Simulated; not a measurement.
# P2Sr2Pr2, PBE: a self-consistent calculation at fixed positions

Program: an electronic-structure code (development build), plane waves with its own PAW datasets. The cell is a known structure type with other elements put in, at an estimated volume. It was generated, and needn't be a real material.

## Input

Lengths are in Å, energies in eV and positions fractional. Keys for the starting density, mixing and convergence are left out.

```yaml
crystal:
  lattice:
    - [4.669231, 0.0, 0.0]
    - [-2.334615, 4.043677, 0.0]
    - [0.0, 0.0, 8.715757]
  atoms:
    - { symbol: P, position: [0.3333, 0.6667, 0.25] }
    - { symbol: P, position: [0.6666, 0.3333, 0.75] }
    - { symbol: Sr, position: [0.0, 0.0, 0.0] }
    - { symbol: Sr, position: [0.0, 0.0, 0.5] }
    - { symbol: Pr, position: [0.3333, 0.6667, 0.75] }
    - { symbol: Pr, position: [0.6666, 0.3333, 0.25] }
kpoints:
  mp_grid: { grid: [5, 5, 2], shift: [0.0, 0.0, 0.5] }
magnetization:
  spin_polarized: false
scf:
  occupations: { method: methfessel_paxton, width: 0.2074 }
  lower_state_search: "off"
hamiltonian:
  pseudopotentials: { kind: paw }
  xc: pbe
total_charge: -1
basis:
  ecutwfc: 420
```

## Result

- Free energy: -22459.0534 eV per cell, -3743.1756 eV per atom (its zero depends on the PAW datasets)
- Energy extrapolated to zero smearing: -22459.0507 eV per cell
- Valence electrons: 57
- k-points at the start of the run: 9
- Spin: not polarised

Electrons near each atom are the smooth valence density's integral over a sphere (radii in Å: P 1.39, Sr 1.40, Pr 1.40). The spheres may overlap, only waves up to 11 Å⁻¹ are summed, and the values aren't ionic charges.

| Atom | Electrons |
|---|---|
| P 1 | 4.66 |
| P 2 | 4.66 |
| Sr 3 | 8.16 |
| Sr 4 | 8.16 |
| Pr 5 | 10.75 |
| Pr 6 | 10.75 |

Long-wave Fourier components of the smooth valence density, as its integral over the cell times exp(-iG·r), in electrons:

| h k l | d, Å | Re | Im |
|---|---|---|---|
| 0 0 2 | 4.358 | -10.3 | 0.00 |
| 0 1 0 | 4.044 | 1.45 | 0.00 |
| 1 0 0 | 4.044 | 1.45 | 0.00 |
| 1 -1 0 | 4.044 | 1.45 | 0.00 |
| 0 1 1 | 3.668 | -7.87 | 0.00 |
| 0 1 -1 | 3.668 | 7.87 | 0.00 |
| 1 0 1 | 3.668 | 7.87 | 0.00 |
| 1 0 -1 | 3.668 | -7.87 | 0.00 |
| 1 -1 1 | 3.668 | -7.87 | 0.00 |
| 1 -1 -1 | 3.668 | 7.87 | 0.00 |
| 0 1 2 | 2.964 | 16.3 | 0.00 |
| 0 1 -2 | 2.964 | 16.3 | 0.00 |
| 1 0 2 | 2.964 | 16.3 | 0.00 |
| 1 0 -2 | 2.964 | 16.3 | 0.00 |

This state isn't known to be the ground state.
